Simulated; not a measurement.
# Fe2Ba2I2Pd, PBE with spin-orbit coupling: a self-consistent calculation at fixed positions

Program: an electronic-structure code (development build), plane waves with its own PAW datasets. The cell is a known structure type with other elements put in, then strained and with its atoms displaced. It was generated, and needn't be a real material.

## Input

Lengths are in Å, energies in eV and positions fractional. Keys for the starting density, mixing and convergence are left out.

```yaml
crystal:
  lattice:
    - [0.009243, 4.796053, -0.002773]
    - [4.777667, 0.009243, 0.011932]
    - [2.373213, 2.407352, -8.168451]
  atoms:
    - { symbol: Fe, position: [0.740581, 0.250695, 0.500755] }
    - { symbol: Fe, position: [0.25451, 0.755222, 0.497899] }
    - { symbol: Ba, position: [0.368964, 0.358083, 0.268064] }
    - { symbol: Ba, position: [0.647306, 0.648682, 0.726025] }
    - { symbol: I, position: [0.506929, 0.008135, 0.001918] }
    - { symbol: I, position: [0.99271, 0.505053, 0.001215] }
    - { symbol: Pd, position: [0.004389, 0.002979, 0.995766] }
kpoints:
  mp_grid: { grid: [4, 4, 3], shift: [0.0, 0.5, 0.0] }
magnetization:
  noncollinear: true
  spin_orbit: true
scf:
  occupations: { method: fermi_dirac, width: 0.0393 }
hamiltonian:
  pseudopotentials: { kind: paw_fr }
  xc: pbe
basis:
  ecutwfc: 420
```

## Result

- Free energy: -42868.9810 eV per cell, -6124.1401 eV per atom (its zero depends on the PAW datasets)
- Energy extrapolated to zero smearing: -42868.9101 eV per cell
- Valence electrons: 104
- k-points at the start of the run: 24
- Spin: spinor wavefunctions, with every site's spin moment under 0.01 μB

Electrons near each atom are the smooth valence density's integral over a sphere (radii in Å: Fe 1.40, Ba 1.40, I 1.40, Pd 1.40). The spheres may overlap, only waves up to 11 Å⁻¹ are summed, and the values aren't ionic charges.

| Atom | Electrons |
|---|---|
| Fe 1 | 15.17 |
| Fe 2 | 15.17 |
| Ba 3 | 7.51 |
| Ba 4 | 7.50 |
| I 5 | 15.52 |
| I 6 | 15.54 |
| Pd 7 | 18.01 |

Long-wave Fourier components of the smooth valence density, as its integral over the cell times exp(-iG·r), in electrons:

| h k l | d, Å | Re | Im |
|---|---|---|---|
| 0 0 1 | 8.173 | 15.4 | -0.03 |
| 1 0 1 | 4.604 | 7.64 | 1.53 |
| 1 0 0 | 4.601 | 5.89 | 1.16 |
| 0 1 0 | 4.592 | 7.82 | -0.39 |
| 0 1 1 | 4.580 | 6.16 | -0.17 |
| 0 0 2 | 4.087 | 55.2 | 0.09 |
| 1 0 2 | 3.602 | 19.9 | 1.36 |
| 0 1 -1 | 3.601 | 20.3 | -1.07 |
| 1 0 -1 | 3.598 | 22.1 | -0.25 |
| 0 1 2 | 3.583 | 20.1 | 0.25 |
| 1 1 1 | 3.391 | -25.4 | 0.39 |
| 1 -1 0 | 3.378 | -25.4 | -2.15 |
| 1 1 0 | 3.135 | 12.9 | 0.34 |
| 1 1 2 | 3.129 | 14.2 | 1.47 |

A later search on this cell and these settings reached a state 344 meV per atom lower, so the state above isn't the ground state.
